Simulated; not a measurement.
# Ga2AgS4, r2SCAN: a self-consistent calculation at fixed positions

Program: an electronic-structure code (development build), plane waves with its own PAW datasets. The cell is a known structure type with other elements put in, then strained and with its atoms displaced. It was generated, and needn't be a real material.

## Input

Lengths are in Å, energies in eV and positions fractional. Keys for the starting density, mixing and convergence are left out.

```yaml
crystal:
  lattice:
    - [-0.034237, 5.57189, -0.07407]
    - [5.453926, -0.034237, 0.060061]
    - [2.655589, 2.835736, -5.077793]
  atoms:
    - { symbol: Ga, position: [0.53985, 0.462408, 0.980676] }
    - { symbol: Ga, position: [0.746399, 0.262894, 0.505833] }
    - { symbol: Ag, position: [0.993567, 0.007176, 0.012175] }
    - { symbol: S, position: [0.394485, 0.410012, 0.724388] }
    - { symbol: S, position: [0.59737, 0.120295, 0.274839] }
    - { symbol: S, position: [0.854062, 0.876949, 0.747987] }
    - { symbol: S, position: [0.117725, 0.588629, 0.300408] }
kpoints:
  mp_grid: { grid: [4, 4, 4], shift: [0.5, 0.5, 0.5] }
magnetization:
  spin_polarized: false
scf:
  occupations: { method: cold, width: 0.2839 }
  lower_state_search: "off"
hamiltonian:
  pseudopotentials: { kind: paw }
  xc: r2scan
basis:
  ecutwfc: 500
```

## Result

- Free energy: -18810.8804 eV per cell, -2687.2686 eV per atom (its zero depends on the PAW datasets)
- Energy extrapolated to zero smearing: -18810.8858 eV per cell
- Valence electrons: 69
- k-points at the start of the run: 32
- Spin: not polarised

Electrons near each atom are the smooth valence density's integral over a sphere (radii in Å: Ga 1.40, Ag 1.40, S 1.32). The spheres may overlap, only waves up to 11 Å⁻¹ are summed, and the values aren't ionic charges.

| Atom | Electrons |
|---|---|
| Ga 1 | 12.25 |
| Ga 2 | 12.42 |
| Ag 3 | 18.14 |
| S 4 | 5.43 |
| S 5 | 5.42 |
| S 6 | 5.35 |
| S 7 | 5.31 |

Long-wave Fourier components of the smooth valence density, as its integral over the cell times exp(-iG·r), in electrons:

| h k l | d, Å | Re | Im |
|---|---|---|---|
| 0 0 1 | 5.069 | 13.1 | 0.69 |
| 1 0 1 | 4.937 | 3.92 | -9.49 |
| 0 1 0 | 4.846 | 3.33 | -14.0 |
| 1 0 0 | 4.828 | 4.03 | 14.5 |
| 0 1 1 | 4.760 | 6.61 | 5.01 |
| 1 -1 0 | 3.920 | 13.5 | -3.51 |
| 1 1 1 | 3.873 | 14.6 | 1.09 |
| 1 -1 1 | 3.153 | 31.1 | 8.41 |
| 1 1 2 | 3.082 | 29.8 | -12.0 |
| 1 1 0 | 3.073 | 30.4 | 9.83 |
| 1 -1 -1 | 3.051 | 30.4 | -12.5 |
| 1 0 2 | 2.923 | 4.91 | 7.99 |
| 0 1 -1 | 2.900 | 5.52 | 8.22 |
| 1 0 -1 | 2.856 | 5.04 | -3.34 |

This state isn't known to be the ground state.
